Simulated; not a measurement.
# SrNb3O6, a composed functional: a self-consistent calculation at fixed positions

Program: an electronic-structure code (development build), plane waves with its own PAW datasets. The cell is a known structure type with other elements put in, at an estimated volume. It was generated, and needn't be a real material.

## Input

Lengths are in Å, energies in eV and positions fractional. Keys for the starting density, mixing and convergence are left out.

```yaml
crystal:
  lattice:
    - [5.635774, 3.253816, 1.148489]
    - [-5.635774, 3.253816, 1.148489]
    - [0.0, -6.507632, 1.148489]
  atoms:
    - { symbol: Sr, position: [0.7871, 0.7871, 0.7871] }
    - { symbol: Nb, position: [0.2862, 0.2863, 0.7965] }
    - { symbol: Nb, position: [0.7965, 0.2862, 0.2863] }
    - { symbol: Nb, position: [0.2863, 0.7965, 0.2862] }
    - { symbol: O, position: [0.0235, 0.7626, 0.5386] }
    - { symbol: O, position: [0.5386, 0.0235, 0.7626] }
    - { symbol: O, position: [0.7626, 0.5386, 0.0235] }
    - { symbol: O, position: [0.5386, 0.7626, 0.0235] }
    - { symbol: O, position: [0.7626, 0.0235, 0.5386] }
    - { symbol: O, position: [0.0235, 0.5386, 0.7626] }
kpoints:
  mp_grid: { grid: [3, 3, 3], shift: [0, 0, 0] }
magnetization:
  spin_polarized: false
scf:
  occupations: { method: fermi_dirac }
hamiltonian:
  pseudopotentials: { kind: paw }
  xc:
    exchange: hjs_pbesol
    correlation: pbesol
    exx: { coeff: 0.19, omega: 0.278 }
basis:
  ecutwfc: 420
```

## Result

The hybrid ran on the mesh above. Its free energy and density were then corrected to a 6×6×6 mesh, by adding the change that a PBEsol run showed between the two meshes.

- Free energy: -20403.6193 eV per cell, -2040.3619 eV per atom (its zero depends on the PAW datasets)
- Valence electrons: 85
- k-points at the start of the run: 6
- Spin: not polarised

Electrons near each atom are the smooth valence density's integral over a sphere (radii in Å: Sr 1.40, Nb 1.40, O 0.95). The spheres may overlap, only waves up to 11 Å⁻¹ are summed, and the values aren't ionic charges.

| Atom | Electrons |
|---|---|
| Sr 1 | 8.10 |
| Nb 2 | 11.77 |
| Nb 3 | 11.77 |
| Nb 4 | 11.77 |
| O 5 | 5.78 |
| O 6 | 5.78 |
| O 7 | 5.78 |
| O 8 | 5.78 |
| O 9 | 5.78 |
| O 10 | 5.78 |

Long-wave Fourier components of the smooth valence density, as its integral over the cell times exp(-iG·r), in electrons:

| h k l | d, Å | Re | Im |
|---|---|---|---|
| 0 1 -1 | 5.636 | -12.7 | 0.01 |
| 1 0 -1 | 5.636 | -12.7 | -0.01 |
| 1 -1 0 | 5.636 | -12.7 | 0.01 |
| 1 1 -2 | 3.254 | 4.15 | -0.71 |
| 1 -2 1 | 3.254 | 4.15 | -0.71 |
| 2 -1 -1 | 3.254 | 4.15 | 0.71 |
| 0 1 0 | 3.249 | 0.89 | 8.04 |
| 1 0 0 | 3.249 | 0.89 | 8.04 |
| 0 0 1 | 3.249 | 0.89 | 8.04 |
| 0 2 -2 | 2.818 | 14.4 | 0.00 |
| 2 0 -2 | 2.818 | 14.4 | 0.00 |
| 2 -2 0 | 2.818 | 14.4 | 0.00 |
| 1 1 -1 | 2.815 | 6.95 | 13.4 |
| 1 -1 1 | 2.815 | 6.95 | 13.4 |

This state isn't known to be the ground state.
